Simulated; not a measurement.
# Al4As3, LDA: a self-consistent calculation at fixed positions

Program: an electronic-structure code (development build), plane waves with its own PAW datasets. The cell is a known structure type with other elements put in, then strained and with its atoms displaced. It was generated, and needn't be a real material.

## Input

Lengths are in Å, energies in eV and positions fractional. Keys for the starting density, mixing and convergence are left out.

```yaml
crystal:
  lattice:
    - [0.003392, -1.986903, 3.341839]
    - [0.764225, -1.832103, -3.33928]
    - [9.947688, -0.020192, -0.001878]
  atoms:
    - { symbol: Al, position: [0.296162, 0.593131, 0.115344] }
    - { symbol: As, position: [0.210151, 0.427011, 0.350761] }
    - { symbol: Al, position: [0.871771, 0.733318, 0.385176] }
    - { symbol: Al, position: [0.709517, 0.414165, 0.876931] }
    - { symbol: As, position: [0.784435, 0.560132, 0.652276] }
    - { symbol: As, position: [0.987767, 0.972086, 0.005643] }
    - { symbol: Al, position: [0.140511, 0.283769, 0.600391] }
kpoints:
  mp_grid: { grid: [5, 6, 2], shift: [0.0, 0.5, 0.5] }
magnetization:
  spin_polarized: false
scf:
  occupations: { method: gaussian, width: 0.2213 }
  lower_state_search: "off"
hamiltonian:
  pseudopotentials: { kind: paw }
  xc: lda
basis:
  ecutwfc: 420
```

## Result

- Free energy: -16370.7228 eV per cell, -2338.6747 eV per atom (its zero depends on the PAW datasets)
- Energy extrapolated to zero smearing: -16370.6850 eV per cell
- Valence electrons: 57
- k-points at the start of the run: 30
- Spin: not polarised

Electrons near each atom are the smooth valence density's integral over a sphere (radii in Å: Al 1.40, As 1.40). The spheres may overlap, only waves up to 11 Å⁻¹ are summed, and the values aren't ionic charges.

| Atom | Electrons |
|---|---|
| Al 1 | 2.37 |
| As 2 | 14.79 |
| Al 3 | 2.63 |
| Al 4 | 2.37 |
| As 5 | 14.75 |
| As 6 | 14.40 |
| Al 7 | 2.63 |

Long-wave Fourier components of the smooth valence density, as its integral over the cell times exp(-iG·r), in electrons:

| h k l | d, Å | Re | Im |
|---|---|---|---|
| 0 0 1 | 9.683 | -2.64 | -0.44 |
| 0 0 2 | 4.842 | 5.53 | -0.68 |
| 1 0 0 | 3.349 | 16.4 | 0.89 |
| 0 1 1 | 3.348 | 15.8 | 1.64 |
| 1 -1 0 | 3.340 | 15.2 | -1.15 |
| 1 0 1 | 3.287 | -10.4 | 0.29 |
| 0 1 0 | 3.280 | -10.5 | 1.12 |
| 1 -1 -1 | 3.277 | -9.94 | -0.39 |
| 0 0 3 | 3.228 | 30.5 | -1.71 |
| 0 1 2 | 3.061 | 23.5 | 1.35 |
| 1 0 -1 | 3.055 | 23.0 | 1.58 |
| 1 -1 1 | 3.051 | 23.7 | -1.89 |
| 1 0 2 | 2.920 | 25.4 | -0.03 |
| 1 -1 -2 | 2.912 | 25.9 | -0.26 |

This state isn't known to be the ground state.
